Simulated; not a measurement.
# MnCaF6, r2SCAN: a self-consistent calculation at fixed positions

Program: an electronic-structure code (development build), plane waves with its own PAW datasets. The cell is a known structure type with other elements put in, at an estimated volume. It was generated, and needn't be a real material.

## Input

Lengths are in Å, energies in eV and positions fractional. Keys for the starting density, mixing and convergence are left out.

```yaml
crystal:
  lattice:
    - [2.68958311, 4.65849334, 0.0]
    - [-2.68958311, 4.65849334, 0.0]
    - [0.0, -3.10566189, 4.75583421]
  atoms:
    - { symbol: Mn, position: [0.0, 0.0, 0.0], spin: 4.5 }
    - { symbol: Ca, position: [0.5, 0.5, 0.5] }
    - { symbol: F, position: [0.22, 0.63, 0.775] }
    - { symbol: F, position: [0.925, 0.22, 0.775] }
    - { symbol: F, position: [0.63, 0.925, 0.775] }
    - { symbol: F, position: [0.78, 0.37, 0.225] }
    - { symbol: F, position: [0.075, 0.78, 0.225] }
    - { symbol: F, position: [0.37, 0.075, 0.225] }
kpoints:
  mp_grid: { grid: [4, 4, 4], shift: [0.0, 0.0, 0.5] }
magnetization:
  spin_polarized: true
scf:
  occupations: { method: fermi_dirac, width: 0.0533 }
hamiltonian:
  pseudopotentials: { kind: paw }
  xc: r2scan
total_charge: 2
basis:
  ecutwfc: 500
```

## Result

- Free energy: -10591.4353 eV per cell, -1323.9294 eV per atom (its zero depends on the PAW datasets)
- Energy extrapolated to zero smearing: -10591.4023 eV per cell
- Valence electrons: 65
- k-points at the start of the run: 32 (the crystal's symmetry wasn't imposed)
- Spin: collinear
- Total spin moment of the cell: about 1.0 μB

Electrons near each atom are the smooth valence density's integral over a sphere (radii in Å: Mn 1.40, Ca 1.40, F 0.96). The spheres may overlap, only waves up to 11 Å⁻¹ are summed, and the values aren't ionic charges. The spin moments are the program's own, from other spheres that don't overlap.

| Atom | Electrons | Spin moment, μB |
|---|---|---|
| Mn 1 | 14.88 | 2.44 |
| Ca 2 | 8.32 | 0.00 |
| F 3 | 6.52 | -0.28 |
| F 4 | 6.52 | -0.28 |
| F 5 | 6.52 | -0.28 |
| F 6 | 6.52 | -0.28 |
| F 7 | 6.52 | -0.28 |
| F 8 | 6.52 | -0.28 |

Long-wave Fourier components of the smooth valence density, as its integral over the cell times exp(-iG·r), in electrons:

| h k l | d, Å | Re | Im |
|---|---|---|---|
| 0 0 1 | 4.756 | 10.7 | 0.00 |
| 0 1 0 | 4.428 | 9.61 | 0.00 |
| 1 0 0 | 4.428 | 9.61 | 0.00 |
| 1 1 -1 | 4.428 | 9.61 | 0.00 |
| 0 1 -1 | 3.901 | 21.0 | 0.00 |
| 1 0 -1 | 3.901 | 21.0 | 0.00 |
| 1 1 0 | 3.901 | 21.0 | 0.00 |
| 0 1 1 | 2.832 | 13.6 | 0.00 |
| 1 0 1 | 2.832 | 13.6 | 0.00 |
| 1 1 -2 | 2.832 | 13.6 | 0.00 |
| 1 -1 0 | 2.690 | 0.36 | 0.00 |
| 1 2 -1 | 2.690 | 0.36 | 0.00 |
| 2 1 -1 | 2.690 | 0.36 | 0.00 |
| 0 1 -2 | 2.433 | 1.10 | 0.00 |

This state isn't known to be the ground state.
